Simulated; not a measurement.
# B, r2SCAN: a self-consistent calculation at fixed positions

Program: an electronic-structure code (development build), plane waves with its own PAW datasets. The system is an isolated atom, molecule or cluster in a periodic box.

## Input

Lengths are in Å, energies in eV and positions fractional. Keys for the starting density, mixing and convergence are left out.

```yaml
crystal:
  lattice:
    - [8.154587, 0.0, 0.0]
    - [0.0, 8.154587, 0.0]
    - [0.0, 0.0, 8.154587]
  atoms:
    - { symbol: B, position: [0.5, 0.5, 0.5], spin: 1.0 }
kpoints:
  mp_grid: { grid: [1, 1, 1], shift: [0.0, 0.0, 0.0] }
magnetization:
  spin_polarized: true
scf:
  occupations: { method: gaussian, width: 0.1432 }
hamiltonian:
  pseudopotentials: { kind: paw }
  xc: r2scan
basis:
  ecutwfc: 500
```

## Result

- Free energy: -150.3614 eV per cell, -150.3614 eV per atom (its zero depends on the PAW datasets)
- Energy extrapolated to zero smearing: -150.3614 eV per cell
- Valence electrons: 3
- k-points at the start of the run: 1 (the crystal's symmetry wasn't imposed)
- Spin: collinear
- Total spin moment of the cell: about 1.0 μB

Electrons near each atom are the smooth valence density's integral over a sphere (radii in Å: B 1.15). The spheres may overlap, only waves up to 11 Å⁻¹ are summed, and the values aren't ionic charges. The spin moments are the program's own, from other spheres that don't overlap.

| Atom | Electrons | Spin moment, μB |
|---|---|---|
| B 1 | 1.89 | 1.00 |

Long-wave Fourier components of the smooth valence density, as its integral over the cell times exp(-iG·r), in electrons:

| h k l | d, Å | Re | Im |
|---|---|---|---|
| 0 0 1 | 8.155 | -2.61 | 0.00 |
| 0 1 0 | 8.155 | -2.61 | 0.00 |
| 1 0 0 | 8.155 | -2.61 | 0.00 |
| 0 1 1 | 5.766 | 2.38 | 0.00 |
| 0 1 -1 | 5.766 | 2.18 | 0.00 |
| 1 0 1 | 5.766 | 2.38 | 0.00 |
| 1 0 -1 | 5.766 | 2.18 | 0.00 |
| 1 1 0 | 5.766 | 2.18 | 0.00 |
| 1 -1 0 | 5.766 | 2.38 | 0.00 |
| 1 1 1 | 4.708 | -2.08 | 0.00 |
| 1 1 -1 | 4.708 | -1.75 | 0.00 |
| 1 -1 1 | 4.708 | -2.08 | 0.00 |
| 1 -1 -1 | 4.708 | -2.08 | 0.00 |
| 0 0 2 | 4.077 | 1.76 | 0.00 |

This state isn't known to be the ground state.
